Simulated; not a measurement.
# Dy2Ag2, a composed functional: a self-consistent calculation at fixed positions

Program: an electronic-structure code (development build), plane waves with its own PAW datasets. The cell is strained, with displaced atoms. It was generated, and needn't be a real material.

## Input

Lengths are in Å, energies in eV and positions fractional. Keys for the starting density, mixing and convergence are left out.

```yaml
crystal:
  lattice:
    - [7.285315, -0.02734, 0.051431]
    - [-0.01367, 3.689915, -0.009701]
    - [0.025715, -0.009701, 3.638666]
  atoms:
    - { symbol: Dy, position: [0.263147, 0.504032, 0.494309] }
    - { symbol: Dy, position: [0.774082, 0.50406, 0.615562] }
    - { symbol: Ag, position: [0.987831, 0.978102, 0.026333] }
    - { symbol: Ag, position: [0.49813, 0.027714, 0.06448] }
kpoints:
  mp_grid: { grid: [3, 5, 5], shift: [0.0, 0.0, 0.5] }
magnetization:
  spin_polarized: false
scf:
  occupations: { method: fermi_dirac }
  lower_state_search: standard
hamiltonian:
  pseudopotentials: { kind: paw }
  xc: { exchange: r2scan, correlation: pbe }
basis:
  ecutwfc: 500
```

## Result

- Free energy: -36431.5466 eV per cell, -9107.8867 eV per atom (its zero depends on the PAW datasets)
- Energy extrapolated to zero smearing: -36431.2337 eV per cell
- Valence electrons: 78
- k-points at the start of the run: 38
- Spin: not polarised

Electrons near each atom are the smooth valence density's integral over a sphere (radii in Å: Dy 1.40, Ag 1.40). The spheres may overlap, only waves up to 11 Å⁻¹ are summed, and the values aren't ionic charges.

| Atom | Electrons |
|---|---|
| Dy 1 | 17.79 |
| Dy 2 | 17.82 |
| Ag 3 | 18.17 |
| Ag 4 | 18.12 |

Long-wave Fourier components of the smooth valence density, as its integral over the cell times exp(-iG·r), in electrons:

| h k l | d, Å | Re | Im |
|---|---|---|---|
| 1 0 0 | 7.285 | 1.19 | 1.00 |
| 0 1 0 | 3.690 | -0.18 | 0.21 |
| 2 0 0 | 3.642 | 0.88 | 9.13 |
| 0 0 1 | 3.638 | 2.47 | 0.93 |
| 1 -1 0 | 3.301 | -0.71 | -3.26 |
| 1 1 0 | 3.282 | -1.05 | 5.18 |
| 1 0 1 | 3.273 | -8.63 | 8.77 |
| 1 0 -1 | 3.237 | 9.49 | -0.21 |
| 2 -1 0 | 2.602 | 44.3 | -2.28 |
| 0 1 -1 | 2.598 | 41.5 | 12.5 |
| 2 0 1 | 2.592 | 38.5 | -15.4 |
| 0 1 1 | 2.584 | 39.9 | -14.0 |
| 2 1 0 | 2.583 | 43.3 | -4.21 |
| 2 0 -1 | 2.556 | 41.6 | 10.4 |

This state isn't known to be the ground state.
